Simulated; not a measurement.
# Co2O6Bi2, PBE +U: a self-consistent calculation at fixed positions

Program: an electronic-structure code (development build), plane waves with its own PAW datasets. The cell is a known structure type with other elements put in, at an estimated volume. It was generated, and needn't be a real material.

## Input

Lengths are in Å, energies in eV and positions fractional. Keys for the starting density, mixing and convergence are left out.

```yaml
crystal:
  lattice:
    - [3.95835964, 0.0, 0.0]
    - [0.0, 3.95835964, 0.0]
    - [0.0, 0.0, 7.91671927]
  atoms:
    - { symbol: Co, position: [0.0, 0.0, 0.0], spin: 4.0 }
    - { symbol: Co, position: [0.0, 0.0, 0.5], spin: 4.0 }
    - { symbol: O, position: [0.5, 0.0, 0.0] }
    - { symbol: O, position: [0.5, 0.0, 0.5] }
    - { symbol: O, position: [0.0, 0.5, 0.0] }
    - { symbol: O, position: [0.0, 0.5, 0.5] }
    - { symbol: O, position: [0.0, 0.0, 0.25] }
    - { symbol: O, position: [0.0, 0.0, 0.75] }
    - { symbol: Bi, position: [0.5, 0.5, 0.25] }
    - { symbol: Bi, position: [0.5, 0.5, 0.75] }
kpoints:
  mp_grid: { grid: [5, 5, 3], shift: [0.0, 0.0, 0.0] }
magnetization:
  spin_polarized: true
scf:
  occupations: { method: fermi_dirac, width: 0.0831 }
hamiltonian:
  pseudopotentials: { kind: paw }
  xc: pbe
  hubbard:
    projectors: all-electron-ortho-atomic
    sites: [{ species: Co, l: d, u_eff: 2.42 }]
basis:
  ecutwfc: 420
```

## Result

- Free energy: -38440.9396 eV per cell, -3844.0940 eV per atom (its zero depends on the PAW datasets)
- Energy extrapolated to zero smearing: -38440.9226 eV per cell
- Valence electrons: 100
- k-points at the start of the run: 38 (the crystal's symmetry wasn't imposed)
- Spin: collinear
- Total spin moment of the cell: about 4.0 μB

Electrons near each atom are the smooth valence density's integral over a sphere (radii in Å: Co 1.39, O 0.95, Bi 1.40). The spheres may overlap, only waves up to 11 Å⁻¹ are summed, and the values aren't ionic charges. The spin moments are the program's own, from other spheres that don't overlap.

| Atom | Electrons | Spin moment, μB |
|---|---|---|
| Co 1 | 17.12 | 1.92 |
| Co 2 | 17.12 | 1.92 |
| O 3 | 5.59 | -0.03 |
| O 4 | 5.59 | -0.03 |
| O 5 | 5.59 | -0.03 |
| O 6 | 5.59 | -0.03 |
| O 7 | 5.59 | -0.01 |
| O 8 | 5.59 | -0.01 |
| Bi 9 | 12.32 | 0.01 |
| Bi 10 | 12.32 | 0.01 |

Long-wave Fourier components of the smooth valence density, as the integral over the cell of the density times exp(-iG·r), in electrons:

| h k l | d, Å | Re | Im |
|---|---|---|---|
| 0 1 0 | 3.958 | 18.3 | 0.00 |
| 1 0 0 | 3.958 | 18.3 | 0.00 |
| 0 0 2 | 3.958 | 18.4 | 0.00 |
| 0 1 1 | 3.541 | -0.02 | 0.00 |
| 0 1 -1 | 3.541 | 0.02 | 0.00 |
| 1 1 0 | 2.799 | 29.8 | 0.00 |
| 1 -1 0 | 2.799 | 29.8 | 0.00 |
| 0 1 2 | 2.799 | 29.8 | 0.00 |
| 0 1 -2 | 2.799 | 29.8 | 0.00 |
| 1 0 2 | 2.799 | 29.8 | 0.00 |
| 1 0 -2 | 2.799 | 29.7 | 0.00 |
| 1 1 1 | 2.639 | -0.06 | 0.00 |
| 1 1 -1 | 2.639 | -0.04 | 0.00 |
| 1 -1 1 | 2.639 | 0.06 | 0.00 |

This state isn't known to be the ground state.
